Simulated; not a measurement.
# WOCl4, r2SCAN +U: a self-consistent calculation at fixed positions

Program: an electronic-structure code (development build), plane waves with its own PAW datasets. The cell matches entry 1537407 of the Crystallography Open Database, at 0.990 times its volume per atom.

## Input

Lengths are in Å, energies in eV and positions fractional. Keys for the starting density, mixing and convergence are left out.

```yaml
crystal:
  lattice:
    - [-4.22623518, 4.22623518, 1.99101528]
    - [4.22623518, -4.22623518, 1.99101528]
    - [4.22623518, 4.22623518, -1.99101528]
  atoms:
    - { symbol: W, position: [0.0, 0.0, 0.0] }
    - { symbol: O, position: [0.545, 0.545, 0.0] }
    - { symbol: Cl, position: [0.3373, 0.1458, 0.3253] }
    - { symbol: Cl, position: [0.1458, 0.8205, 0.8085] }
    - { symbol: Cl, position: [0.8205, 0.012, 0.6747] }
    - { symbol: Cl, position: [0.012, 0.3373, 0.1915] }
kpoints:
  mp_grid: { grid: [5, 5, 3], shift: [0.0, 0.0, 0.5] }
magnetization:
  spin_polarized: false
scf:
  occupations: { method: cold, width: 0.0411 }
  lower_state_search: "off"
hamiltonian:
  pseudopotentials: { kind: paw }
  xc: r2scan
  hubbard:
    projectors: all-electron-ortho-atomic
    sites: [{ species: W, l: d, u: 2.6, j: 0.9 }]
basis:
  ecutwfc: 500
```

## Result

- Free energy: -15303.5075 eV per cell, -2550.5846 eV per atom (its zero depends on the PAW datasets)
- Energy extrapolated to zero smearing: -15303.5075 eV per cell
- Valence electrons: 48
- k-points at the start of the run: 38
- Spin: not polarised

Electrons near each atom are the smooth valence density's integral over a sphere (radii in Å: W 1.40, O 0.95, Cl 1.28). The spheres may overlap, only waves up to 11 Å⁻¹ are summed, and the values aren't ionic charges.

| Atom | Electrons |
|---|---|
| W 1 | 12.80 |
| O 2 | 5.74 |
| Cl 3 | 6.26 |
| Cl 4 | 6.26 |
| Cl 5 | 6.26 |
| Cl 6 | 6.26 |

Eigenvalues of the Hubbard occupation matrices (for one spin):

- W 1 5d: 0.36 0.38 0.38 0.40 0.47

Long-wave Fourier components of the smooth valence density, as its integral over the cell times exp(-iG·r), in electrons:

| h k l | d, Å | Re | Im |
|---|---|---|---|
| 0 0 1 | 5.977 | 15.8 | 0.00 |
| 1 -1 0 | 5.977 | 15.8 | 0.00 |
| 1 -1 -1 | 4.226 | 11.3 | 0.00 |
| 1 -1 1 | 4.226 | 11.3 | 0.00 |
| 0 1 0 | 3.602 | 10.3 | -2.14 |
| 0 1 -1 | 3.602 | 10.3 | -2.14 |
| 1 0 0 | 3.602 | 10.3 | -2.14 |
| 1 0 -1 | 3.602 | 10.3 | -2.14 |
| 0 0 2 | 2.988 | 2.19 | 0.00 |
| 2 -2 0 | 2.988 | 2.19 | 0.00 |
| 0 1 1 | 2.741 | -6.70 | 6.10 |
| 0 1 -2 | 2.741 | 1.49 | 1.71 |
| 1 0 1 | 2.741 | 1.49 | 1.71 |
| 1 0 -2 | 2.741 | -6.70 | 6.10 |

This state isn't known to be the ground state.
